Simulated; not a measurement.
# CuCl2Ca2O2, PBEsol with spin-orbit coupling: a self-consistent calculation at fixed positions

Program: an electronic-structure code (development build), plane waves with its own PAW datasets. The cell is strained, with displaced atoms. It was generated, and needn't be a real material.

## Input

Lengths are in Å, energies in eV and positions fractional. Keys for the starting density, mixing and convergence are left out.

```yaml
crystal:
  lattice:
    - [-0.054678, 3.796171, -0.057377]
    - [3.87255, -0.054678, -0.013933]
    - [1.93601, 1.982238, -7.596764]
  atoms:
    - { symbol: Cu, position: [0.551938, 0.519478, 0.995954], spin: 1, spin_axis: [0.23942, 0.24514, -0.93946] }
    - { symbol: Cl, position: [0.306171, 0.307643, 0.386145] }
    - { symbol: Cl, position: [0.65396, 0.740882, 0.627444] }
    - { symbol: Ca, position: [0.140371, 0.121837, 0.819722] }
    - { symbol: Ca, position: [0.979873, 0.902079, 0.186228] }
    - { symbol: O, position: [0.441889, 0.976603, 0.993545] }
    - { symbol: O, position: [0.971167, 0.550347, 0.988198] }
kpoints:
  mp_grid: { grid: [5, 5, 3], shift: [0.0, 0.5, 0.0] }
magnetization:
  noncollinear: true
  spin_orbit: true
scf:
  occupations: { method: fermi_dirac }
hamiltonian:
  pseudopotentials: { kind: paw_fr }
  xc: pbesol
basis:
  ecutwfc: 420
```

## Result

- Free energy: -13426.6165 eV per cell, -1918.0881 eV per atom (its zero depends on the PAW datasets)
- Energy extrapolated to zero smearing: -13426.5851 eV per cell
- Valence electrons: 65
- k-points at the start of the run: 75
- Spin: spinor wavefunctions, with every site's spin moment under 0.01 μB

Electrons near each atom are the smooth valence density's integral over a sphere (radii in Å: Cu 1.40, Cl 1.28, Ca 1.40, O 0.95). The spheres may overlap, only waves up to 11 Å⁻¹ are summed, and the values aren't ionic charges.

| Atom | Electrons |
|---|---|
| Cu 1 | 20.12 |
| Cl 2 | 6.19 |
| Cl 3 | 6.21 |
| Ca 4 | 8.80 |
| Ca 5 | 8.76 |
| O 6 | 5.80 |
| O 7 | 5.90 |

Long-wave Fourier components of the smooth valence density, as its integral over the cell times exp(-iG·r), in electrons:

| h k l | d, Å | Re | Im |
|---|---|---|---|
| 0 0 1 | 7.558 | 27.5 | 1.41 |
| 0 0 2 | 3.779 | 17.4 | 2.26 |
| 0 1 1 | 3.757 | -8.46 | 3.50 |
| 0 1 0 | 3.743 | -7.14 | 3.77 |
| 1 0 1 | 3.706 | -7.53 | -0.38 |
| 1 0 0 | 3.654 | -8.01 | -0.67 |
| 0 1 2 | 3.082 | -8.12 | 1.25 |
| 1 0 2 | 3.075 | -9.83 | 4.79 |
| 0 1 -1 | 3.058 | -11.1 | 3.85 |
| 1 0 -1 | 2.988 | -7.62 | 5.40 |
| 1 -1 0 | 2.749 | 21.2 | -7.27 |
| 1 1 1 | 2.671 | 19.6 | -12.6 |
| 1 -1 1 | 2.597 | 3.41 | -7.58 |
| 1 -1 -1 | 2.570 | 8.20 | -7.92 |

This state isn't known to be the ground state.
